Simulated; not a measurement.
# Bi2Te2Se, PBE: a self-consistent calculation at fixed positions

Program: an electronic-structure code (development build), plane waves with its own PAW datasets. The cell is a known structure type with other elements put in, then strained and with its atoms displaced. It was generated, and needn't be a real material.

## Input

Lengths are in Å, energies in eV and positions fractional. Keys for the starting density, mixing and convergence are left out.

```yaml
crystal:
  lattice:
    - [4.44261, 0.06267, -0.016189]
    - [-2.167032, 3.789205, -0.02758]
    - [-2.24102, 1.145979, 10.470233]
  atoms:
    - { symbol: Bi, position: [0.096554, 0.890082, 0.329397] }
    - { symbol: Bi, position: [0.88951, 0.130869, 0.673302] }
    - { symbol: Te, position: [0.721017, 0.291817, 0.14773] }
    - { symbol: Te, position: [0.280247, 0.701916, 0.849783] }
    - { symbol: Se, position: [0.491441, 0.504536, 0.501522] }
kpoints:
  mp_grid: { grid: [5, 5, 2], shift: [0.5, 0.0, 0.5] }
magnetization:
  spin_polarized: false
scf:
  occupations: { method: fermi_dirac }
  lower_state_search: "off"
hamiltonian:
  pseudopotentials: { kind: paw }
  xc: pbe
basis:
  ecutwfc: 420
```

## Result

- Free energy: -44223.4088 eV per cell, -8844.6818 eV per atom (its zero depends on the PAW datasets)
- Energy extrapolated to zero smearing: -44223.4074 eV per cell
- Valence electrons: 78
- k-points at the start of the run: 25
- Spin: not polarised

Electrons near each atom are the smooth valence density's integral over a sphere (radii in Å: Bi 1.40, Te 1.40, Se 1.40). The spheres may overlap, only waves up to 11 Å⁻¹ are summed, and the values aren't ionic charges.

| Atom | Electrons |
|---|---|
| Bi 1 | 12.61 |
| Bi 2 | 12.63 |
| Te 3 | 13.97 |
| Te 4 | 13.99 |
| Se 5 | 14.91 |

Long-wave Fourier components of the smooth valence density, as its integral over the cell times exp(-iG·r), in electrons:

| h k l | d, Å | Re | Im |
|---|---|---|---|
| 0 0 1 | 10.473 | -10.6 | 0.40 |
| 0 0 2 | 5.236 | -6.92 | -0.18 |
| 1 0 0 | 3.851 | -1.11 | 0.02 |
| 0 1 0 | 3.799 | -4.58 | -0.68 |
| 1 0 -1 | 3.787 | -4.66 | 1.17 |
| 1 -1 -1 | 3.764 | -0.84 | 0.76 |
| 0 1 1 | 3.695 | -3.44 | -1.39 |
| 1 -1 0 | 3.690 | -4.30 | 1.80 |
| 0 0 3 | 3.491 | -13.9 | -0.58 |
| 1 0 1 | 3.463 | 9.89 | 0.00 |
| 0 1 -1 | 3.459 | 7.69 | 0.91 |
| 1 -1 -2 | 3.411 | 10.2 | -1.42 |
| 1 0 -2 | 3.329 | -45.9 | -1.48 |
| 1 -1 1 | 3.252 | -45.2 | -2.16 |

This state isn't known to be the ground state.
